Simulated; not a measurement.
# C11N4Br4, r2SCAN: a self-consistent calculation at fixed positions

Program: an electronic-structure code (development build), plane waves with its own PAW datasets. The cell is a crystal's, with a point defect. It was generated, and needn't be a real material. It carries a charge of +1 e.

## Input

Lengths are in Å, energies in eV and positions fractional. Keys for the starting density, mixing and convergence are left out.

```yaml
crystal:
  lattice:
    - [5.788684, -0.048123, -6.300501]
    - [-0.028792, 6.173689, 0.021472]
    - [4.456599, 0.000597, 6.229878]
  atoms:
    - { symbol: C, position: [0.149512, 0.259869, 0.883363] }
    - { symbol: C, position: [0.645262, 0.253878, 0.386522] }
    - { symbol: C, position: [0.36172, 0.757933, 0.608025] }
    - { symbol: C, position: [0.854849, 0.764522, 0.107582] }
    - { symbol: C, position: [0.000402, 0.252517, 0.888666] }
    - { symbol: C, position: [0.510393, 0.246056, 0.392036] }
    - { symbol: C, position: [0.499842, 0.75435, 0.61506] }
    - { symbol: C, position: [0.340439, 0.24191, 0.381407] }
    - { symbol: C, position: [0.839624, 0.262751, 0.877889] }
    - { symbol: C, position: [0.160454, 0.757017, 0.124203] }
    - { symbol: C, position: [0.661614, 0.74478, 0.62869] }
    - { symbol: "N", position: [0.205269, 0.261098, 0.383962] }
    - { symbol: "N", position: [0.696902, 0.253744, 0.872452] }
    - { symbol: "N", position: [0.296113, 0.74831, 0.123344] }
    - { symbol: "N", position: [0.808535, 0.743392, 0.627208] }
    - { symbol: Br, position: [0.368735, 0.252093, 0.891476] }
    - { symbol: Br, position: [0.85683, 0.246807, 0.384549] }
    - { symbol: Br, position: [0.146347, 0.756644, 0.61251] }
    - { symbol: Br, position: [0.643763, 0.755734, 0.114906] }
kpoints:
  mp_grid: { grid: [2, 3, 3], shift: [0.5, 0.0, 0.0] }
magnetization:
  spin_polarized: false
scf:
  occupations: { method: fermi_dirac }
  lower_state_search: "off"
hamiltonian:
  pseudopotentials: { kind: paw }
  xc: r2scan
total_charge: 1
basis:
  ecutwfc: 500
```

## Result

- Free energy: -15456.4775 eV per cell, -813.4988 eV per atom (its zero depends on the PAW datasets)
- Energy extrapolated to zero smearing: -15456.3521 eV per cell
- Valence electrons: 91
- k-points at the start of the run: 9
- Spin: not polarised

Electrons near each atom are the smooth valence density's integral over a sphere (radii in Å: C 1.06, N 1.02, Br 1.40). The spheres may overlap, only waves up to 11 Å⁻¹ are summed, and the values aren't ionic charges.

| Atom | Electrons |
|---|---|
| C 1 | 4.08 |
| C 2 | 4.52 |
| C 3 | 4.42 |
| C 4 | 3.13 |
| C 5 | 4.51 |
| C 6 | 4.70 |
| C 7 | 4.82 |
| C 8 | 4.82 |
| C 9 | 4.79 |
| C 10 | 4.37 |
| C 11 | 4.62 |
| N 12 | 5.20 |
| N 13 | 5.10 |
| N 14 | 5.22 |
| N 15 | 4.98 |
| Br 16 | 6.08 |
| Br 17 | 6.17 |
| Br 18 | 6.10 |
| Br 19 | 6.05 |

Long-wave Fourier components of the smooth valence density, as the integral over the cell of the density times exp(-iG·r), in electrons:

| h k l | d, Å | Re | Im |
|---|---|---|---|
| 1 0 0 | 8.373 | -4.12 | 0.00 |
| 0 0 1 | 7.497 | -3.00 | 2.77 |
| 1 0 -1 | 6.260 | 7.01 | -1.87 |
| 0 1 0 | 6.173 | 0.04 | -3.62 |
| 1 0 1 | 5.090 | 2.28 | 1.92 |
| 1 -1 0 | 4.997 | -1.14 | 2.25 |
| 1 1 0 | 4.942 | 0.57 | -2.58 |
| 0 1 -1 | 4.771 | 1.97 | -1.47 |
| 0 1 1 | 4.760 | -2.30 | -2.79 |
| 1 -1 -1 | 4.411 | 2.74 | 1.98 |
| 1 1 -1 | 4.381 | -3.85 | -0.83 |
| 2 0 0 | 4.187 | -15.4 | -0.08 |
| 2 0 -1 | 4.024 | -1.48 | -2.67 |
| 1 -1 1 | 3.944 | -4.45 | 2.65 |

This state isn't known to be the ground state.
